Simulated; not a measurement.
# CoN3Ca2, PBE: a self-consistent calculation at fixed positions

Program: an electronic-structure code (development build), plane waves with its own PAW datasets. The cell is a known structure type with other elements put in, at an estimated volume. It was generated, and needn't be a real material.

## Input

Lengths are in Å, energies in eV and positions fractional. Keys for the starting density, mixing and convergence are left out.

```yaml
crystal:
  lattice:
    - [2.453847, 2.313893, 0.0]
    - [2.453847, -2.313893, 0.0]
    - [1.558809, 0.0, -10.89822]
  atoms:
    - { symbol: Co, position: [0.702, 0.702, 0.495] }
    - { symbol: "N", position: [0.183, 0.183, 0.503] }
    - { symbol: "N", position: [0.837, 0.837, 0.323] }
    - { symbol: Ca, position: [0.312, 0.312, 0.273] }
    - { symbol: Ca, position: [0.182, 0.182, 0.719] }
    - { symbol: "N", position: [0.718, 0.718, 0.662] }
kpoints:
  mp_grid: { grid: [5, 5, 2], shift: [0.5, 0.5, 0.5] }
magnetization:
  spin_polarized: false
scf:
  occupations: { method: fermi_dirac }
  lower_state_search: "off"
hamiltonian:
  pseudopotentials: { kind: paw }
  xc: pbe
basis:
  ecutwfc: 420
```

## Result

- Free energy: -9910.2603 eV per cell, -1651.7100 eV per atom (its zero depends on the PAW datasets)
- Energy extrapolated to zero smearing: -9910.1517 eV per cell
- Valence electrons: 52
- k-points at the start of the run: 15
- Spin: not polarised

Electrons near each atom are the smooth valence density's integral over a sphere (radii in Å: Co 1.39, N 1.02, Ca 1.40). The spheres may overlap, only waves up to 11 Å⁻¹ are summed, and the values aren't ionic charges.

| Atom | Electrons |
|---|---|
| Co 1 | 16.78 |
| N 2 | 4.46 |
| N 3 | 4.70 |
| Ca 4 | 8.63 |
| Ca 5 | 8.63 |
| N 6 | 4.72 |

Long-wave Fourier components of the smooth valence density, as its integral over the cell times exp(-iG·r), in electrons:

| h k l | d, Å | Re | Im |
|---|---|---|---|
| 0 0 1 | 10.898 | -29.5 | -0.75 |
| 0 0 2 | 5.449 | -0.32 | -0.43 |
| 0 0 3 | 3.633 | -2.84 | 0.57 |
| 0 1 0 | 3.351 | -0.95 | 4.79 |
| 1 0 0 | 3.351 | -0.95 | 4.79 |
| 0 1 1 | 3.295 | 1.83 | -7.95 |
| 1 0 1 | 3.295 | 1.83 | -7.95 |
| 0 1 -1 | 3.119 | 1.69 | -12.6 |
| 1 0 -1 | 3.119 | 1.69 | -12.6 |
| 0 1 2 | 2.987 | -3.88 | 15.4 |
| 1 0 2 | 2.987 | -3.88 | 15.4 |
| 0 1 -2 | 2.738 | -2.49 | 14.3 |
| 1 0 -2 | 2.738 | -2.49 | 14.3 |
| 0 0 4 | 2.725 | 20.3 | 1.57 |

This state isn't known to be the ground state.
